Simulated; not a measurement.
# Ca2S2, r2SCAN: a self-consistent calculation at fixed positions

Program: an electronic-structure code (development build), plane waves with its own PAW datasets. The cell is a known structure type with other elements put in, at an estimated volume. It was generated, and needn't be a real material.

## Input

Lengths are in Å, energies in eV and positions fractional. Keys for the starting density, mixing and convergence are left out.

```yaml
crystal:
  lattice:
    - [3.859967, 0.0, 0.0]
    - [0.0, 3.859967, 0.0]
    - [0.0, 0.0, 6.860955]
  atoms:
    - { symbol: Ca, position: [0.0, 0.5, 0.19] }
    - { symbol: Ca, position: [0.5, 0.0, 0.81] }
    - { symbol: S, position: [0.0, 0.5, 0.69] }
    - { symbol: S, position: [0.5, 0.0, 0.31] }
kpoints:
  mp_grid: { grid: [5, 5, 3], shift: [0.5, 0.5, 0.0] }
magnetization:
  spin_polarized: false
scf:
  occupations: { method: fermi_dirac }
  lower_state_search: "off"
hamiltonian:
  pseudopotentials: { kind: paw }
  xc: r2scan
basis:
  ecutwfc: 500
```

## Result

- Free energy: -5462.6489 eV per cell, -1365.6622 eV per atom (its zero depends on the PAW datasets)
- Energy extrapolated to zero smearing: -5462.6489 eV per cell
- Valence electrons: 32
- k-points at the start of the run: 12
- Spin: not polarised

Electrons near each atom are the smooth valence density's integral over a sphere (radii in Å: Ca 1.40, S 1.32). The spheres may overlap, only waves up to 11 Å⁻¹ are summed, and the values aren't ionic charges.

| Atom | Electrons |
|---|---|
| Ca 1 | 8.39 |
| Ca 2 | 8.39 |
| S 3 | 5.30 |
| S 4 | 5.30 |

Long-wave Fourier components of the smooth valence density, as the integral over the cell of the density times exp(-iG·r), in electrons:

| h k l | d, Å | Re | Im |
|---|---|---|---|
| 0 0 1 | 6.861 | 2.33 | 0.00 |
| 0 0 2 | 3.430 | -14.2 | 0.00 |
| 0 1 1 | 3.364 | 0.00 | 5.28 |
| 0 1 -1 | 3.364 | 0.00 | -5.28 |
| 1 0 1 | 3.364 | 0.00 | -5.28 |
| 1 0 -1 | 3.364 | 0.00 | 5.28 |
| 1 1 0 | 2.729 | -14.6 | 0.00 |
| 1 -1 0 | 2.729 | -14.6 | 0.00 |
| 0 1 2 | 2.564 | 0.00 | 9.18 |
| 0 1 -2 | 2.564 | 0.00 | -9.18 |
| 1 0 2 | 2.564 | 0.00 | -9.18 |
| 1 0 -2 | 2.564 | 0.00 | 9.18 |
| 1 1 1 | 2.536 | -2.39 | 0.00 |
| 1 1 -1 | 2.536 | -2.39 | 0.00 |

This state isn't known to be the ground state.
